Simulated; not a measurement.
# Ni3Se2Pb2, PBE: a self-consistent calculation at fixed positions

Program: an electronic-structure code (development build), plane waves with its own PAW datasets. The cell is strained, with displaced atoms. It was generated, and needn't be a real material.

## Input

Lengths are in Å, energies in eV and positions fractional. Keys for the starting density, mixing and convergence are left out.

```yaml
crystal:
  lattice:
    - [2.87774, 4.930209, 0.03486]
    - [-2.881561, 4.932415, 0.002852]
    - [0.028411, -3.269081, 4.821924]
  atoms:
    - { symbol: Ni, position: [0.003328, 0.000933, 0.50245] }
    - { symbol: Ni, position: [0.477059, 0.997588, 0.483278] }
    - { symbol: Ni, position: [0.005355, 0.488995, 0.503617] }
    - { symbol: Se, position: [0.288882, 0.280871, 0.847814] }
    - { symbol: Se, position: [0.70592, 0.714717, 0.142104] }
    - { symbol: Pb, position: [0.502501, 0.513746, 0.506723] }
    - { symbol: Pb, position: [0.984009, 0.996403, 0.988523] }
kpoints:
  mp_grid: { grid: [4, 4, 4], shift: [0.5, 0.0, 0.5] }
magnetization:
  spin_polarized: false
scf:
  occupations: { method: fermi_dirac }
  lower_state_search: "off"
hamiltonian:
  pseudopotentials: { kind: paw }
  xc: pbe
basis:
  ecutwfc: 420
```

## Result

- Free energy: -52271.6983 eV per cell, -7467.3855 eV per atom (its zero depends on the PAW datasets)
- Energy extrapolated to zero smearing: -52271.6308 eV per cell
- Valence electrons: 114
- k-points at the start of the run: 32
- Spin: not polarised

Electrons near each atom are the smooth valence density's integral over a sphere (radii in Å: Ni 1.38, Se 1.40, Pb 1.40). The spheres may overlap, only waves up to 11 Å⁻¹ are summed, and the values aren't ionic charges.

| Atom | Electrons |
|---|---|
| Ni 1 | 17.58 |
| Ni 2 | 17.67 |
| Ni 3 | 17.60 |
| Se 4 | 15.16 |
| Se 5 | 15.09 |
| Pb 6 | 11.97 |
| Pb 7 | 11.91 |

Long-wave Fourier components of the smooth valence density, as its integral over the cell times exp(-iG·r), in electrons:

| h k l | d, Å | Re | Im |
|---|---|---|---|
| 0 0 1 | 4.834 | -31.7 | 0.66 |
| 1 0 0 | 4.722 | 9.10 | -2.06 |
| 0 1 0 | 4.697 | 10.4 | 0.11 |
| 1 1 -1 | 4.658 | 11.1 | 3.12 |
| 0 1 -1 | 4.114 | -19.2 | 2.16 |
| 1 1 0 | 4.092 | -18.7 | -3.89 |
| 1 0 -1 | 4.075 | -19.7 | 1.74 |
| 1 0 1 | 2.948 | 13.8 | 6.08 |
| 0 1 1 | 2.922 | 15.0 | -0.32 |
| 1 1 -2 | 2.910 | 15.5 | -1.15 |
| 1 -1 0 | 2.880 | 22.1 | 0.56 |
| 1 2 -1 | 2.856 | 21.8 | -0.77 |
| 2 1 -1 | 2.854 | 21.9 | -1.01 |
| 0 1 -2 | 2.512 | -4.88 | -3.39 |

This state isn't known to be the ground state.
